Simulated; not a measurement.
# Br6Ti2Cs2, PBE: a self-consistent calculation at fixed positions

Program: an electronic-structure code (development build), plane waves with its own PAW datasets. The cell is strained, with displaced atoms. It was generated, and needn't be a real material.

## Input

Lengths are in Å, energies in eV and positions fractional. Keys for the starting density, mixing and convergence are left out.

```yaml
crystal:
  lattice:
    - [3.803583, 6.638985, -0.022648]
    - [-3.839037, 6.659455, 0.006139]
    - [-0.023903, -0.007914, 6.401825]
  atoms:
    - { symbol: Br, position: [0.161086, 0.163858, 0.247722] }
    - { symbol: Br, position: [0.832802, 0.321758, 0.741901] }
    - { symbol: Br, position: [0.672365, 0.166712, 0.256533] }
    - { symbol: Br, position: [0.840339, 0.844809, 0.750728] }
    - { symbol: Br, position: [0.159177, 0.682525, 0.250746] }
    - { symbol: Br, position: [0.325372, 0.839521, 0.757488] }
    - { symbol: Ti, position: [0.003895, 0.993591, 0.005597] }
    - { symbol: Ti, position: [0.001143, 0.000676, 0.495268] }
    - { symbol: Cs, position: [0.332516, 0.337016, 0.743661] }
    - { symbol: Cs, position: [0.666451, 0.668921, 0.238328] }
kpoints:
  mp_grid: { grid: [3, 3, 3], shift: [0.5, 0.5, 0.0] }
magnetization:
  spin_polarized: false
scf:
  occupations: { method: fermi_dirac }
  lower_state_search: "off"
hamiltonian:
  pseudopotentials: { kind: paw }
  xc: pbe
basis:
  ecutwfc: 420
```

## Result

- Free energy: -33053.5243 eV per cell, -3305.3524 eV per atom (its zero depends on the PAW datasets)
- Energy extrapolated to zero smearing: -33053.3141 eV per cell
- Valence electrons: 84
- k-points at the start of the run: 14
- Spin: not polarised

Electrons near each atom are the smooth valence density's integral over a sphere (radii in Å: Br 1.40, Ti 1.40, Cs 1.40). The spheres may overlap, only waves up to 11 Å⁻¹ are summed, and the values aren't ionic charges.

| Atom | Electrons |
|---|---|
| Br 1 | 6.13 |
| Br 2 | 6.12 |
| Br 3 | 6.12 |
| Br 4 | 6.14 |
| Br 5 | 6.15 |
| Br 6 | 6.13 |
| Ti 7 | 10.78 |
| Ti 8 | 10.79 |
| Cs 9 | 6.68 |
| Cs 10 | 6.68 |

Long-wave Fourier components of the smooth valence density, as the integral over the cell of the density times exp(-iG·r), in electrons:

| h k l | d, Å | Re | Im |
|---|---|---|---|
| 1 1 0 | 6.649 | 21.9 | 0.30 |
| 0 1 0 | 6.641 | 21.6 | 0.26 |
| 1 0 0 | 6.611 | 21.2 | -0.26 |
| 0 0 1 | 6.402 | 0.05 | -0.67 |
| 0 1 1 | 4.621 | 1.69 | 0.94 |
| 1 1 -1 | 4.617 | 1.45 | -0.29 |
| 1 0 -1 | 4.617 | -1.60 | 0.45 |
| 1 1 1 | 4.606 | -2.01 | -0.71 |
| 0 1 -1 | 4.597 | -1.48 | 2.03 |
| 1 0 1 | 4.581 | 1.19 | -0.96 |
| 1 2 0 | 3.843 | 17.9 | 0.30 |
| 2 1 0 | 3.825 | 17.8 | 0.30 |
| 1 -1 0 | 3.821 | 17.7 | -0.75 |
| 2 2 0 | 3.325 | 2.05 | 0.50 |

This state isn't known to be the ground state.
